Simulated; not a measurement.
# Y2O2Cl2, r2SCAN: a self-consistent calculation at fixed positions

Program: an electronic-structure code (development build), plane waves with its own PAW datasets. The cell is strained, with displaced atoms. It was generated, and needn't be a real material.

## Input

Lengths are in Å, energies in eV and positions fractional. Keys for the starting density, mixing and convergence are left out.

```yaml
crystal:
  lattice:
    - [3.880296, -0.013225, 0.008495]
    - [-0.013225, 3.877919, -0.005925]
    - [0.014359, -0.010014, 6.583678]
  atoms:
    - { symbol: "Y", position: [0.985804, 0.522286, 0.19844] }
    - { symbol: "Y", position: [0.493387, 0.019516, 0.810109] }
    - { symbol: O, position: [0.965064, 0.018968, 0.97773] }
    - { symbol: O, position: [0.509963, 0.478581, 0.030768] }
    - { symbol: Cl, position: [0.045808, 0.501706, 0.646978] }
    - { symbol: Cl, position: [0.524008, 0.984551, 0.348256] }
kpoints:
  mp_grid: { grid: [5, 5, 3], shift: [0.5, 0.0, 0.0] }
magnetization:
  spin_polarized: false
scf:
  occupations: { method: methfessel_paxton, width: 0.1039 }
  lower_state_search: "off"
hamiltonian:
  pseudopotentials: { kind: paw }
  xc: r2scan
basis:
  ecutwfc: 500
```

## Result

- Free energy: -11037.7921 eV per cell, -1839.6320 eV per atom (its zero depends on the PAW datasets)
- Energy extrapolated to zero smearing: -11037.7921 eV per cell
- Valence electrons: 48
- k-points at the start of the run: 38
- Spin: not polarised

Electrons near each atom are the smooth valence density's integral over a sphere (radii in Å: Y 1.40, O 0.95, Cl 1.28). The spheres may overlap, only waves up to 11 Å⁻¹ are summed, and the values aren't ionic charges.

| Atom | Electrons |
|---|---|
| Y 1 | 8.88 |
| Y 2 | 8.89 |
| O 3 | 5.75 |
| O 4 | 5.76 |
| Cl 5 | 6.33 |
| Cl 6 | 6.34 |

Long-wave Fourier components of the smooth valence density, as the integral over the cell of the density times exp(-iG·r), in electrons:

| h k l | d, Å | Re | Im |
|---|---|---|---|
| 0 0 1 | 6.584 | 10.5 | -0.58 |
| 1 0 0 | 3.880 | -0.28 | 1.14 |
| 0 1 0 | 3.878 | 0.00 | -0.69 |
| 1 0 1 | 3.349 | 1.72 | -1.14 |
| 0 1 -1 | 3.346 | -1.25 | -7.52 |
| 0 1 1 | 3.337 | 2.16 | 4.52 |
| 1 0 -1 | 3.337 | -2.47 | 4.72 |
| 0 0 2 | 3.292 | -1.88 | -0.08 |
| 1 -1 0 | 2.752 | -6.93 | 0.36 |
| 1 1 0 | 2.734 | -6.79 | 2.44 |
| 1 -1 1 | 2.544 | 7.29 | -0.99 |
| 1 -1 -1 | 2.535 | 8.54 | -0.70 |
| 1 1 1 | 2.526 | 7.52 | 0.34 |
| 1 1 -1 | 2.524 | 8.71 | 0.32 |

This state isn't known to be the ground state.
